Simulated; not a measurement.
# Hg2Y2, r2SCAN: a self-consistent calculation at fixed positions

Program: an electronic-structure code (development build), plane waves with its own PAW datasets. The cell is a slab in vacuum. It was generated, and needn't be a real material.

## Input

Lengths are in Å, energies in eV and positions fractional. Keys for the starting density, mixing and convergence are left out.

```yaml
crystal:
  lattice:
    - [3.735674, 0.0, 0.0]
    - [-0.044148, 3.628245, 0.0]
    - [0.0, 0.0, 22.57031695]
  atoms:
    - { symbol: Hg, position: [0.967505, 0.950649, 0.37660083] }
    - { symbol: Hg, position: [0.900992, 0.018054, 0.53037238] }
    - { symbol: "Y", position: [0.493803, 0.459658, 0.46196322] }
    - { symbol: "Y", position: [0.495425, 0.393752, 0.62339918] }
kpoints:
  mp_grid: { grid: [5, 5, 1], shift: [0.5, 0.5, 0.0] }
magnetization:
  spin_polarized: false
scf:
  occupations: { method: fermi_dirac }
  lower_state_search: "off"
hamiltonian:
  pseudopotentials: { kind: paw }
  xc: r2scan
efield:
  axis: 3
  dipole_correction: true
basis:
  ecutwfc: 500
```

## Result

- Free energy: -35374.8106 eV per cell, -8843.7027 eV per atom (its zero depends on the PAW datasets)
- Energy extrapolated to zero smearing: -35374.7434 eV per cell
- Valence electrons: 62
- k-points at the start of the run: 13
- Spin: not polarised

Electrons near each atom are the smooth valence density's integral over a sphere (radii in Å: Hg 1.40, Y 1.40). The spheres may overlap, only waves up to 11 Å⁻¹ are summed, and the values aren't ionic charges.

| Atom | Electrons |
|---|---|
| Hg 1 | 18.56 |
| Hg 2 | 18.82 |
| Y 3 | 8.88 |
| Y 4 | 8.72 |

Long-wave Fourier components of the smooth valence density, as its integral over the cell times exp(-iG·r), in electrons:

| h k l | d, Å | Re | Im |
|---|---|---|---|
| 0 0 1 | 22.570 | -51.8 | -5.12 |
| 0 0 2 | 11.285 | 27.6 | 6.54 |
| 0 0 3 | 7.523 | -3.60 | -2.66 |
| 0 0 4 | 5.643 | -8.32 | -4.83 |
| 0 0 5 | 4.514 | 5.47 | 11.9 |
| 0 0 6 | 3.762 | 5.62 | -15.0 |
| 1 0 0 | 3.735 | 13.5 | 11.1 |
| 1 0 1 | 3.685 | -10.5 | -20.5 |
| 1 0 -1 | 3.685 | -11.6 | 0.35 |
| 0 1 0 | 3.628 | 17.1 | -2.62 |
| 0 1 1 | 3.582 | -8.80 | -5.89 |
| 0 1 -1 | 3.582 | -19.9 | 11.3 |
| 1 0 2 | 3.546 | 5.45 | 20.3 |
| 1 0 -2 | 3.546 | 5.14 | -5.19 |

This state isn't known to be the ground state.
